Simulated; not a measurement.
# Cu2Se2, a composed functional: a self-consistent calculation at fixed positions

Program: an electronic-structure code (development build), plane waves with its own PAW datasets. The cell is a known structure type with other elements put in, at an estimated volume. It was generated, and needn't be a real material.

## Input

Lengths are in Å, energies in eV and positions fractional. Keys for the starting density, mixing and convergence are left out.

```yaml
crystal:
  lattice:
    - [2.034623, 3.524066, 0.0]
    - [-2.034623, 3.524066, 0.0]
    - [0.0, 0.0, 6.637218]
  atoms:
    - { symbol: Cu, position: [0.33333, 0.33334, 0.0], spin: 1.0 }
    - { symbol: Cu, position: [0.66666, 0.66667, 0.5], spin: 1.0 }
    - { symbol: Se, position: [0.33333, 0.33334, 0.385] }
    - { symbol: Se, position: [0.66666, 0.66667, 0.885] }
kpoints:
  mp_grid: { grid: [3, 3, 2], shift: [0, 0, 0] }
magnetization:
  spin_polarized: true
scf:
  occupations: { method: fermi_dirac }
hamiltonian:
  pseudopotentials: { kind: paw }
  xc: { preset: r2scan0, exx: 0.069 }
basis:
  ecutwfc: 500
```

## Result

The hybrid ran on the mesh above. Its free energy and density were then corrected to a 5×5×3 mesh, by adding the change that an r2SCAN run showed between the two meshes.

- Free energy: -24217.2158 eV per cell, -6054.3039 eV per atom (its zero depends on the PAW datasets)
- Valence electrons: 70
- k-points at the start of the run: 6
- Spin: collinear
- Total spin moment of the cell: about 0.2 μB

Electrons near each atom are the smooth valence density's integral over a sphere (radii in Å: Cu 1.40, Se 1.40). The spheres may overlap, only waves up to 11 Å⁻¹ are summed, and the values aren't ionic charges. The spin moments are the program's own, from other spheres that don't overlap.

| Atom | Electrons | Spin moment, μB |
|---|---|---|
| Cu 1 | 18.35 | 0.04 |
| Cu 2 | 18.35 | 0.04 |
| Se 3 | 14.97 | 0.04 |
| Se 4 | 14.97 | 0.04 |

Long-wave Fourier components of the smooth valence density, as its integral over the cell times exp(-iG·r), in electrons:

| h k l | d, Å | Re | Im |
|---|---|---|---|
| 0 1 0 | 3.524 | -27.4 | 0.00 |
| 1 0 0 | 3.524 | -27.4 | 0.00 |
| 1 1 0 | 3.524 | -27.4 | 0.00 |
| 0 0 2 | 3.319 | 33.2 | 22.9 |
| 0 1 1 | 3.112 | -12.7 | -11.1 |
| 0 1 -1 | 3.112 | 12.7 | -11.1 |
| 1 0 1 | 3.112 | -12.7 | -11.1 |
| 1 0 -1 | 3.112 | 12.7 | -11.1 |
| 1 1 1 | 3.112 | 12.7 | 11.1 |
| 1 1 -1 | 3.112 | -12.7 | 11.1 |
| 0 1 2 | 2.416 | -14.2 | -9.17 |
| 0 1 -2 | 2.416 | -14.2 | 9.17 |
| 1 0 2 | 2.416 | -14.2 | -9.17 |
| 1 0 -2 | 2.416 | -14.2 | 9.17 |

This state isn't known to be the ground state.
